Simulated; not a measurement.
# InSiBr3, r2SCAN: a self-consistent calculation at fixed positions

Program: an electronic-structure code (development build), plane waves with its own PAW datasets. The cell is a known structure type with other elements put in, at an estimated volume. It was generated, and needn't be a real material.

## Input

Lengths are in Å, energies in eV and positions fractional. Keys for the starting density, mixing and convergence are left out.

```yaml
crystal:
  lattice:
    - [3.463999, 5.999822, 0.0]
    - [-3.463999, 5.999822, 0.0]
    - [0.0, 0.0, 6.986051]
  atoms:
    - { symbol: In, position: [0.3333, 0.3334, 0.4999] }
    - { symbol: Si, position: [0.0, 0.0, 0.3382] }
    - { symbol: Br, position: [0.0, 0.6601, 0.23403] }
    - { symbol: Br, position: [0.3399, 0.0, 0.23403] }
    - { symbol: Br, position: [0.6601, 0.3399, 0.23403] }
kpoints:
  mp_grid: { grid: [3, 3, 3], shift: [0.0, 0.0, 0.0] }
magnetization:
  spin_polarized: false
scf:
  occupations: { method: fermi_dirac }
  lower_state_search: "off"
hamiltonian:
  pseudopotentials: { kind: paw }
  xc: r2scan
basis:
  ecutwfc: 500
```

## Result

- Free energy: -14631.1308 eV per cell, -2926.2262 eV per atom (its zero depends on the PAW datasets)
- Energy extrapolated to zero smearing: -14631.1308 eV per cell
- Valence electrons: 38
- k-points at the start of the run: 14
- Spin: not polarised

Electrons near each atom are the smooth valence density's integral over a sphere (radii in Å: In 1.40, Si 1.40, Br 1.40). The spheres may overlap, only waves up to 11 Å⁻¹ are summed, and the values aren't ionic charges.

| Atom | Electrons |
|---|---|
| In 1 | 11.26 |
| Si 2 | 2.92 |
| Br 3 | 6.08 |
| Br 4 | 6.08 |
| Br 5 | 6.08 |

Long-wave Fourier components of the smooth valence density, as its integral over the cell times exp(-iG·r), in electrons:

| h k l | d, Å | Re | Im |
|---|---|---|---|
| 0 0 1 | 6.986 | -11.2 | -20.3 |
| 0 1 0 | 6.000 | -3.15 | -9.46 |
| 1 0 0 | 6.000 | -3.14 | -9.47 |
| 1 1 0 | 6.000 | -3.14 | 9.47 |
| 0 1 1 | 4.552 | 3.71 | 7.08 |
| 0 1 -1 | 4.552 | 3.61 | 9.90 |
| 1 0 1 | 4.552 | 3.71 | 7.08 |
| 1 0 -1 | 4.552 | 3.60 | 9.91 |
| 1 1 1 | 4.552 | 3.60 | -9.91 |
| 1 1 -1 | 4.552 | 3.71 | -7.08 |
| 0 0 2 | 3.493 | -2.60 | -0.86 |
| 1 -1 0 | 3.464 | 4.47 | -9.43 |
| 1 2 0 | 3.464 | 4.47 | -9.44 |
| 2 1 0 | 3.464 | 4.47 | 9.44 |

This state isn't known to be the ground state.
